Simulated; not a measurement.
# SmFe5, PBEsol: a self-consistent calculation at fixed positions

Program: an electronic-structure code (development build), plane waves with its own PAW datasets. The cell is a slab in vacuum. It was generated, and needn't be a real material.

## Input

Lengths are in Å, energies in eV and positions fractional. Keys for the starting density, mixing and convergence are left out.

```yaml
crystal:
  lattice:
    - [4.219893, 0.0, 0.0]
    - [-0.01864, -5.020745, 0.0]
    - [0.0, 0.0, 11.492016]
  atoms:
    - { symbol: Sm, position: [0.996691, 0.783895, 0.164806] }
    - { symbol: Fe, position: [0.030554, 0.295183, 0.295146] }
    - { symbol: Fe, position: [0.008472, 0.309228, 0.017193] }
    - { symbol: Fe, position: [0.517727, 0.552051, 0.340849] }
    - { symbol: Fe, position: [0.550264, 0.053632, 0.349573] }
    - { symbol: Fe, position: [0.481485, 0.311388, 0.151031] }
kpoints:
  mp_grid: { grid: [4, 4, 1], shift: [0.0, 0.5, 0.0] }
magnetization:
  spin_polarized: false
scf:
  occupations: { method: gaussian, width: 0.2277 }
  lower_state_search: "off"
hamiltonian:
  pseudopotentials: { kind: paw }
  xc: pbesol
basis:
  ecutwfc: 420
```

## Result

- Free energy: -30373.3802 eV per cell, -5062.2300 eV per atom (its zero depends on the PAW datasets)
- Energy extrapolated to zero smearing: -30372.8285 eV per cell
- Valence electrons: 96
- k-points at the start of the run: 8
- Spin: not polarised

Electrons near each atom are the smooth valence density's integral over a sphere (radii in Å: Sm 1.40, Fe 1.40). The spheres may overlap, only waves up to 11 Å⁻¹ are summed, and the values aren't ionic charges.

| Atom | Electrons |
|---|---|
| Sm 1 | 13.66 |
| Fe 2 | 15.57 |
| Fe 3 | 15.15 |
| Fe 4 | 15.46 |
| Fe 5 | 15.40 |
| Fe 6 | 15.44 |

Long-wave Fourier components of the smooth valence density, as its integral over the cell times exp(-iG·r), in electrons:

| h k l | d, Å | Re | Im |
|---|---|---|---|
| 0 0 1 | 11.492 | 10.4 | -68.1 |
| 0 0 2 | 5.746 | -19.7 | 6.16 |
| 0 1 0 | 5.021 | -11.8 | -27.5 |
| 0 1 1 | 4.601 | -20.5 | -3.42 |
| 0 1 -1 | 4.601 | 8.27 | -16.9 |
| 1 0 0 | 4.220 | -1.45 | 1.00 |
| 1 0 1 | 3.961 | 22.3 | 4.41 |
| 1 0 -1 | 3.961 | 20.3 | -12.2 |
| 0 0 3 | 3.831 | 24.0 | -5.32 |
| 0 1 2 | 3.781 | 2.08 | -0.58 |
| 0 1 -2 | 3.781 | -1.72 | -5.04 |
| 1 0 2 | 3.401 | 4.96 | -15.5 |
| 1 0 -2 | 3.401 | 14.7 | 15.2 |
| 1 -1 0 | 3.236 | 2.80 | 5.93 |

This state isn't known to be the ground state.
